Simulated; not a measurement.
# Ba2Ni2F8, r2SCAN with spin-orbit coupling: a self-consistent calculation at fixed positions

Program: an electronic-structure code (development build), plane waves with its own PAW datasets. The cell is strained, with displaced atoms. It was generated, and needn't be a real material.

## Input

Lengths are in Å, energies in eV and positions fractional. Keys for the starting density, mixing and convergence are left out.

```yaml
crystal:
  lattice:
    - [3.98306, 0.003574, 0.030975]
    - [1.985303, -7.039124, 0.006778]
    - [-0.043254, -0.006981, -5.618148]
  atoms:
    - { symbol: Ba, position: [0.165152, 0.660144, 0.269569] }
    - { symbol: Ba, position: [0.787514, 0.249683, 0.7599] }
    - { symbol: Ni, position: [0.353383, 0.169226, 0.321693] }
    - { symbol: Ni, position: [0.608326, 0.82108, 0.830544] }
    - { symbol: F, position: [0.264811, 0.416939, 0.537294] }
    - { symbol: F, position: [0.748762, 0.607719, 0.977583] }
    - { symbol: F, position: [0.294885, 0.328891, 0.023987] }
    - { symbol: F, position: [0.698511, 0.630514, 0.526321] }
    - { symbol: F, position: [0.544875, 0.952969, 0.084827] }
    - { symbol: F, position: [0.516738, 0.027351, 0.566563] }
    - { symbol: F, position: [0.877886, 0.17774, 0.263725] }
    - { symbol: F, position: [0.097123, 0.878106, 0.78934] }
kpoints:
  mp_grid: { grid: [5, 3, 3], shift: [0.0, 0.5, 0.0] }
magnetization:
  noncollinear: true
  spin_orbit: true
scf:
  occupations: { method: methfessel_paxton, width: 0.2076 }
hamiltonian:
  pseudopotentials: { kind: paw_fr }
  xc: r2scan
basis:
  ecutwfc: 500
```

## Result

- Free energy: -30076.7588 eV per cell, -2506.3966 eV per atom (its zero depends on the PAW datasets)
- Energy extrapolated to zero smearing: -30076.7555 eV per cell
- Valence electrons: 112
- k-points at the start of the run: 23
- Spin: spinor wavefunctions, with every site's spin moment under 0.01 μB

Electrons near each atom are the smooth valence density's integral over a sphere (radii in Å: Ba 1.40, Ni 1.38, F 0.96). The spheres may overlap, only waves up to 11 Å⁻¹ are summed, and the values aren't ionic charges.

| Atom | Electrons |
|---|---|
| Ba 1 | 7.46 |
| Ba 2 | 7.45 |
| Ni 3 | 18.21 |
| Ni 4 | 18.74 |
| F 5 | 6.79 |
| F 6 | 6.85 |
| F 7 | 6.77 |
| F 8 | 6.76 |
| F 9 | 6.82 |
| F 10 | 6.84 |
| F 11 | 6.74 |
| F 12 | 6.74 |

Long-wave Fourier components of the smooth valence density, as its integral over the cell times exp(-iG·r), in electrons:

| h k l | d, Å | Re | Im |
|---|---|---|---|
| 0 1 0 | 7.041 | 13.1 | -1.48 |
| 0 0 1 | 5.618 | 1.17 | 1.34 |
| 0 1 1 | 4.396 | -21.1 | 13.7 |
| 0 1 -1 | 4.386 | 26.2 | 11.7 |
| 1 0 0 | 3.834 | -23.4 | 1.05 |
| 1 1 0 | 3.831 | -34.6 | -0.84 |
| 0 2 0 | 3.520 | -15.4 | -4.17 |
| 1 0 -1 | 3.190 | 18.4 | 11.8 |
| 1 1 -1 | 3.186 | -10.2 | -9.19 |
| 1 0 1 | 3.144 | -17.7 | 7.58 |
| 1 1 1 | 3.144 | 6.97 | -2.50 |
| 1 -1 0 | 3.039 | 8.09 | 3.30 |
| 1 2 0 | 3.034 | 5.16 | -3.95 |
| 0 2 1 | 2.986 | -34.2 | 18.2 |

A later search on this cell and these settings reached a state 231 meV per atom lower, so the state above isn't the ground state.
